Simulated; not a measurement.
# ZrGa3, PBE: a self-consistent calculation at fixed positions

Program: an electronic-structure code (development build), plane waves with its own PAW datasets. The cell is a known structure type with other elements put in, then strained and with its atoms displaced. It was generated, and needn't be a real material.

## Input

Lengths are in Å, energies in eV and positions fractional. Keys for the starting density, mixing and convergence are left out.

```yaml
crystal:
  lattice:
    - [4.00293, -0.008345, 0.022136]
    - [-0.008345, 3.995579, -0.021015]
    - [0.022136, -0.021015, 4.088721]
  atoms:
    - { symbol: Zr, position: [0.006837, 0.976889, 0.023288] }
    - { symbol: Ga, position: [0.987331, 0.477827, 0.513499] }
    - { symbol: Ga, position: [0.464373, 0.005067, 0.476913] }
    - { symbol: Ga, position: [0.487726, 0.503529, 0.021768] }
kpoints:
  mp_grid: { grid: [5, 5, 5], shift: [0.5, 0.0, 0.5] }
magnetization:
  spin_polarized: false
scf:
  occupations: { method: fermi_dirac, width: 0.0237 }
  lower_state_search: "off"
hamiltonian:
  pseudopotentials: { kind: paw }
  xc: pbe
basis:
  ecutwfc: 420
```

## Result

- Free energy: -15534.2759 eV per cell, -3883.5690 eV per atom (its zero depends on the PAW datasets)
- Energy extrapolated to zero smearing: -15534.2732 eV per cell
- Valence electrons: 51
- k-points at the start of the run: 63
- Spin: not polarised

Electrons near each atom are the smooth valence density's integral over a sphere (radii in Å: Zr 1.40, Ga 1.40). The spheres may overlap, only waves up to 11 Å⁻¹ are summed, and the values aren't ionic charges.

| Atom | Electrons |
|---|---|
| Zr 1 | 10.21 |
| Ga 2 | 12.16 |
| Ga 3 | 12.22 |
| Ga 4 | 12.19 |

Long-wave Fourier components of the smooth valence density, as its integral over the cell times exp(-iG·r), in electrons:

| h k l | d, Å | Re | Im |
|---|---|---|---|
| 0 0 1 | 4.088 | -2.52 | -3.23 |
| 1 0 0 | 4.003 | -2.28 | -2.64 |
| 0 1 0 | 3.995 | -2.52 | -0.39 |
| 1 0 1 | 2.876 | -3.98 | 2.70 |
| 0 1 -1 | 2.872 | -3.55 | 4.17 |
| 1 0 -1 | 2.845 | -3.04 | -2.05 |
| 0 1 1 | 2.843 | -3.15 | 0.86 |
| 1 -1 0 | 2.834 | -3.16 | -1.88 |
| 1 1 0 | 2.822 | -3.00 | -2.57 |
| 1 -1 1 | 2.345 | 26.6 | 0.26 |
| 1 1 1 | 2.323 | 26.7 | 2.78 |
| 1 1 -1 | 2.322 | 26.7 | 5.16 |
| 1 -1 -1 | 2.313 | 26.9 | 2.68 |
| 0 0 2 | 2.044 | 23.5 | -2.00 |

This state isn't known to be the ground state.
